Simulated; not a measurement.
# Mn4Si4, a composed functional: a self-consistent calculation at fixed positions

Program: an electronic-structure code (development build), plane waves with its own PAW datasets. The cell is a known structure type with other elements put in, at an estimated volume. It was generated, and needn't be a real material.

## Input

Lengths are in Å, energies in eV and positions fractional. Keys for the starting density, mixing and convergence are left out.

```yaml
crystal:
  lattice:
    - [6.516133, 0.0, 0.0]
    - [0.0, 3.491667, 0.0]
    - [0.0, 0.0, 4.80786]
  atoms:
    - { symbol: Mn, position: [0.17709, 0.25, 0.11988] }
    - { symbol: Mn, position: [0.32291, 0.75, 0.61988] }
    - { symbol: Mn, position: [0.67709, 0.25, 0.38012] }
    - { symbol: Mn, position: [0.82291, 0.75, 0.88012] }
    - { symbol: Si, position: [0.0363, 0.25, 0.6141] }
    - { symbol: Si, position: [0.4637, 0.75, 0.1141] }
    - { symbol: Si, position: [0.5363, 0.25, 0.8859] }
    - { symbol: Si, position: [0.9637, 0.75, 0.3859] }
kpoints:
  mp_grid: { grid: [3, 5, 4], shift: [0.0, 0.0, 0.0] }
magnetization:
  spin_polarized: false
scf:
  occupations: { method: fermi_dirac, width: 0.1032 }
  lower_state_search: "off"
hamiltonian:
  pseudopotentials: { kind: paw }
  xc: { exchange: r2scan, correlation: pbe }
basis:
  ecutwfc: 500
```

## Result

- Free energy: -18164.7233 eV per cell, -2270.5904 eV per atom (its zero depends on the PAW datasets)
- Energy extrapolated to zero smearing: -18164.4605 eV per cell
- Valence electrons: 76
- k-points at the start of the run: 18
- Spin: not polarised

Electrons near each atom are the smooth valence density's integral over a sphere (radii in Å: Mn 1.40, Si 1.40). The spheres may overlap, only waves up to 11 Å⁻¹ are summed, and the values aren't ionic charges.

| Atom | Electrons |
|---|---|
| Mn 1 | 14.51 |
| Mn 2 | 14.51 |
| Mn 3 | 14.51 |
| Mn 4 | 14.51 |
| Si 5 | 4.12 |
| Si 6 | 4.12 |
| Si 7 | 4.12 |
| Si 8 | 4.12 |

Long-wave Fourier components of the smooth valence density, as its integral over the cell times exp(-iG·r), in electrons:

| h k l | d, Å | Re | Im |
|---|---|---|---|
| 1 0 1 | 3.869 | 9.83 | 0.00 |
| 1 0 -1 | 3.869 | 9.83 | 0.00 |
| 2 0 0 | 3.258 | -21.8 | 0.00 |
| 0 1 1 | 2.825 | -25.1 | 0.00 |
| 0 1 -1 | 2.825 | 25.1 | 0.00 |
| 2 0 1 | 2.697 | -20.2 | 0.00 |
| 2 0 -1 | 2.697 | 20.2 | 0.00 |
| 1 1 1 | 2.592 | -24.2 | 0.00 |
| 1 1 -1 | 2.592 | -24.2 | 0.00 |
| 1 -1 1 | 2.592 | 24.2 | 0.00 |
| 1 -1 -1 | 2.592 | 24.2 | 0.00 |
| 0 0 2 | 2.404 | 2.69 | 0.00 |
| 2 1 0 | 2.382 | -28.6 | 0.00 |
| 2 -1 0 | 2.382 | 28.6 | 0.00 |

This state isn't known to be the ground state.
